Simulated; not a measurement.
# COH4, r2SCAN: a self-consistent calculation at fixed positions

Program: an electronic-structure code (development build), plane waves with its own PAW datasets. The system is an isolated atom, molecule or cluster in a periodic box.

## Input

Lengths are in Å, energies in eV and positions fractional. Keys for the starting density, mixing and convergence are left out.

```yaml
crystal:
  lattice:
    - [11.902721, 0.0, 0.0]
    - [0.0, 12.103794, 0.0]
    - [0.0, 0.0, 11.910854]
  atoms:
    - { symbol: C, position: [0.523929372, 0.492967238, 0.503406537] }
    - { symbol: O, position: [0.4379996, 0.575489124, 0.502356869] }
    - { symbol: H, position: [0.575116617, 0.490272196, 0.430697627] }
    - { symbol: H, position: [0.480192766, 0.415077466, 0.508051221] }
    - { symbol: H, position: [0.577910593, 0.503166002, 0.578198816] }
    - { symbol: H, position: [0.422089407, 0.584922534, 0.421801184] }
kpoints:
  mp_grid: { grid: [1, 1, 1], shift: [0.0, 0.0, 0.0] }
magnetization:
  spin_polarized: false
scf:
  occupations: { method: fixed }
  lower_state_search: "off"
hamiltonian:
  pseudopotentials: { kind: paw }
  xc: r2scan
basis:
  ecutwfc: 500
```

## Result

- Free energy: -883.7452 eV per cell, -147.2909 eV per atom (its zero depends on the PAW datasets)
- Valence electrons: 14
- k-points at the start of the run: 1
- Spin: not polarised

Electrons near each atom are the smooth valence density's integral over a sphere (radii in Å: C 1.06, O 0.95, H 0.66). The spheres may overlap, only waves up to 11 Å⁻¹ are summed, and the values aren't ionic charges.

| Atom | Electrons |
|---|---|
| C 1 | 4.78 |
| O 2 | 5.96 |
| H 3 | 0.93 |
| H 4 | 0.91 |
| H 5 | 0.87 |
| H 6 | 1.02 |

Long-wave Fourier components of the smooth valence density, as its integral over the cell times exp(-iG·r), in electrons:

| h k l | d, Å | Re | Im |
|---|---|---|---|
| 0 1 0 | 12.104 | -12.7 | 2.54 |
| 0 0 1 | 11.911 | -13.3 | -0.05 |
| 1 0 0 | 11.903 | -12.8 | -1.40 |
| 0 1 1 | 8.490 | 12.2 | -2.43 |
| 0 1 -1 | 8.490 | 12.0 | -2.48 |
| 1 1 0 | 8.487 | 12.8 | -1.18 |
| 1 -1 0 | 8.487 | 10.4 | 3.29 |
| 1 0 1 | 8.419 | 12.1 | 1.45 |
| 1 0 -1 | 8.419 | 12.3 | 1.39 |
| 1 1 1 | 6.912 | -12.2 | 0.99 |
| 1 1 -1 | 6.912 | -12.2 | 1.15 |
| 1 -1 1 | 6.912 | -9.67 | -3.20 |
| 1 -1 -1 | 6.912 | -10.1 | -3.30 |
| 0 2 0 | 6.052 | 9.28 | -4.16 |

This state isn't known to be the ground state.
